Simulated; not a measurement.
# HfIr, a composed functional: a self-consistent calculation at fixed positions

Program: an electronic-structure code (development build), plane waves with its own PAW datasets. The cell is a known structure type with other elements put in, at an estimated volume. It was generated, and needn't be a real material.

## Input

Lengths are in Å, energies in eV and positions fractional. Keys for the starting density, mixing and convergence are left out.

```yaml
crystal:
  lattice:
    - [3.374258, 0.0, 0.0]
    - [0.0, 3.374258, 0.0]
    - [0.0, 0.0, 3.374258]
  atoms:
    - { symbol: Hf, position: [0.5, 0.5, 0.5] }
    - { symbol: Ir, position: [0.0, 0.0, 0.0] }
kpoints:
  mp_grid: { grid: [5, 5, 5], shift: [0.0, 0.0, 0.0] }
magnetization:
  spin_polarized: false
scf:
  occupations: { method: gaussian, width: 0.0104 }
  lower_state_search: "off"
hamiltonian:
  pseudopotentials: { kind: paw }
  xc: { exchange: { pbe: 0.61, rpw86: 0.39 }, correlation: pbe }
basis:
  ecutwfc: 420
```

## Result

- Free energy: -27715.9959 eV per cell, -13857.9980 eV per atom (its zero depends on the PAW datasets)
- Energy extrapolated to zero smearing: -27715.9953 eV per cell
- Valence electrons: 43
- k-points at the start of the run: 10
- Spin: not polarised

Electrons near each atom are the smooth valence density's integral over a sphere (radii in Å: Hf 1.40, Ir 1.40). The spheres may overlap, only waves up to 11 Å⁻¹ are summed, and the values aren't ionic charges.

| Atom | Electrons |
|---|---|
| Hf 1 | 23.91 |
| Ir 2 | 15.92 |

Long-wave Fourier components of the smooth valence density, as its integral over the cell times exp(-iG·r), in electrons:

| h k l | d, Å | Re | Im |
|---|---|---|---|
| 0 0 1 | 3.374 | -7.55 | 0.00 |
| 0 1 0 | 3.374 | -7.55 | 0.00 |
| 1 0 0 | 3.374 | -7.55 | 0.00 |
| 0 1 1 | 2.386 | 22.0 | 0.00 |
| 0 1 -1 | 2.386 | 22.0 | 0.00 |
| 1 0 1 | 2.386 | 22.0 | 0.00 |
| 1 0 -1 | 2.386 | 22.0 | 0.00 |
| 1 1 0 | 2.386 | 22.0 | 0.00 |
| 1 -1 0 | 2.386 | 22.0 | 0.00 |
| 1 1 1 | 1.948 | -6.45 | 0.00 |
| 1 1 -1 | 1.948 | -6.45 | 0.00 |
| 1 -1 1 | 1.948 | -6.45 | 0.00 |
| 1 -1 -1 | 1.948 | -6.45 | 0.00 |
| 0 0 2 | 1.687 | 13.6 | 0.00 |

This state isn't known to be the ground state.
